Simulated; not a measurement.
# Sc4Pt4, a composed functional: a self-consistent calculation at fixed positions

Program: an electronic-structure code (development build), plane waves with its own PAW datasets. The cell is strained, with displaced atoms. It was generated, and needn't be a real material.

## Input

Lengths are in Å, energies in eV and positions fractional. Keys for the starting density, mixing and convergence are left out.

```yaml
crystal:
  lattice:
    - [6.731821, 3.408747, -0.010621]
    - [0.043964, 6.729567, -0.037477]
    - [0.004059, -0.018739, 3.361718]
  atoms:
    - { symbol: Sc, position: [0.258524, 0.148892, 0.556263] }
    - { symbol: Sc, position: [0.267259, 0.60405, 0.495449] }
    - { symbol: Sc, position: [0.707632, 0.417411, 0.530054] }
    - { symbol: Sc, position: [0.722801, 0.880711, 0.531434] }
    - { symbol: Pt, position: [0.004751, 0.001899, 0.047223] }
    - { symbol: Pt, position: [0.007497, 0.456839, 0.037942] }
    - { symbol: Pt, position: [0.490666, 0.240121, 0.954755] }
    - { symbol: Pt, position: [0.536116, 0.716626, 0.057918] }
kpoints:
  mp_grid: { grid: [3, 3, 5], shift: [0.0, 0.5, 0.0] }
magnetization:
  spin_polarized: false
scf:
  occupations: { method: fermi_dirac }
  lower_state_search: "off"
hamiltonian:
  pseudopotentials: { kind: paw }
  xc: { exchange: { b88: 0.49, slater: 0.51 }, correlation: lda }
basis:
  ecutwfc: 420
```

## Result

- Free energy: -58292.2641 eV per cell, -7286.5330 eV per atom (its zero depends on the PAW datasets)
- Energy extrapolated to zero smearing: -58292.1755 eV per cell
- Valence electrons: 116
- k-points at the start of the run: 23
- Spin: not polarised

Electrons near each atom are the smooth valence density's integral over a sphere (radii in Å: Sc 1.40, Pt 1.40). The spheres may overlap, only waves up to 11 Å⁻¹ are summed, and the values aren't ionic charges.

| Atom | Electrons |
|---|---|
| Sc 1 | 9.77 |
| Sc 2 | 9.55 |
| Sc 3 | 9.86 |
| Sc 4 | 9.62 |
| Pt 5 | 16.84 |
| Pt 6 | 16.98 |
| Pt 7 | 17.15 |
| Pt 8 | 17.18 |

Long-wave Fourier components of the smooth valence density, as its integral over the cell times exp(-iG·r), in electrons:

| h k l | d, Å | Re | Im |
|---|---|---|---|
| 1 0 0 | 6.709 | -5.31 | 1.05 |
| 1 1 0 | 6.047 | -3.97 | -3.64 |
| 0 1 0 | 5.984 | -4.86 | -4.86 |
| 2 1 0 | 3.748 | 7.01 | -2.73 |
| 1 -1 0 | 3.703 | 10.2 | 3.21 |
| 1 2 0 | 3.364 | 19.3 | 12.2 |
| 0 0 1 | 3.362 | 19.0 | -2.38 |
| 2 0 0 | 3.355 | 20.6 | -9.44 |
| 2 2 0 | 3.023 | 3.18 | 1.24 |
| 1 0 1 | 3.009 | 4.86 | -4.78 |
| 1 0 -1 | 3.002 | 3.91 | 6.66 |
| 0 2 0 | 2.992 | 2.93 | -0.80 |
| 1 1 -1 | 2.949 | 5.97 | -0.10 |
| 0 1 -1 | 2.945 | -6.62 | -5.13 |

This state isn't known to be the ground state.
